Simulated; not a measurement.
# Rh2Co2As2F2, a composed functional: a self-consistent calculation at fixed positions

Program: an electronic-structure code (development build), plane waves with its own PAW datasets. The cell is a known structure type with other elements put in, at an estimated volume. It was generated, and needn't be a real material.

## Input

Lengths are in Å, energies in eV and positions fractional. Keys for the starting density, mixing and convergence are left out.

```yaml
crystal:
  lattice:
    - [3.617217, 0.0, 0.0]
    - [0.0, 3.617217, 0.0]
    - [0.0, 0.0, 7.540917]
  atoms:
    - { symbol: Rh, position: [0.25, 0.25, 0.13964] }
    - { symbol: Rh, position: [0.75, 0.75, 0.86036] }
    - { symbol: Co, position: [0.75, 0.25, 0.5] }
    - { symbol: Co, position: [0.25, 0.75, 0.5] }
    - { symbol: As, position: [0.25, 0.25, 0.65602] }
    - { symbol: As, position: [0.75, 0.75, 0.34398] }
    - { symbol: F, position: [0.75, 0.25, 0.0] }
    - { symbol: F, position: [0.25, 0.75, 0.0] }
kpoints:
  mp_grid: { grid: [5, 5, 3], shift: [0.0, 0.0, 0.0] }
magnetization:
  spin_polarized: false
scf:
  occupations: { method: gaussian, width: 0.0556 }
  lower_state_search: "off"
hamiltonian:
  pseudopotentials: { kind: paw }
  xc: { exchange: { slater: 0.66, rpbe: 0.34 }, correlation: pbe }
basis:
  ecutwfc: 420
```

## Result

- Free energy: -33853.3332 eV per cell, -4231.6667 eV per atom (its zero depends on the PAW datasets)
- Energy extrapolated to zero smearing: -33853.3215 eV per cell
- Valence electrons: 112
- k-points at the start of the run: 12
- Spin: not polarised

Electrons near each atom are the smooth valence density's integral over a sphere (radii in Å: Rh 1.40, Co 1.39, As 1.40, F 0.96). The spheres may overlap, only waves up to 11 Å⁻¹ are summed, and the values aren't ionic charges.

| Atom | Electrons |
|---|---|
| Rh 1 | 16.20 |
| Rh 2 | 16.20 |
| Co 3 | 17.77 |
| Co 4 | 17.77 |
| As 5 | 14.84 |
| As 6 | 14.84 |
| F 7 | 6.74 |
| F 8 | 6.74 |

Long-wave Fourier components of the smooth valence density, as its integral over the cell times exp(-iG·r), in electrons:

| h k l | d, Å | Re | Im |
|---|---|---|---|
| 0 0 1 | 7.541 | -14.3 | 0.00 |
| 0 0 2 | 3.771 | 26.3 | 0.00 |
| 0 1 1 | 3.261 | -0.05 | 0.00 |
| 0 1 -1 | 3.261 | 0.05 | 0.00 |
| 1 0 1 | 3.261 | -0.05 | 0.00 |
| 1 0 -1 | 3.261 | 0.05 | 0.00 |
| 0 1 2 | 2.610 | -35.2 | 0.00 |
| 0 1 -2 | 2.610 | 35.2 | 0.00 |
| 1 0 2 | 2.610 | -35.2 | 0.00 |
| 1 0 -2 | 2.610 | 35.2 | 0.00 |
| 1 1 0 | 2.558 | -3.59 | 0.00 |
| 1 -1 0 | 2.558 | 3.59 | 0.00 |
| 0 0 3 | 2.514 | -11.6 | 0.00 |
| 1 1 1 | 2.422 | -14.5 | 0.00 |

This state isn't known to be the ground state.
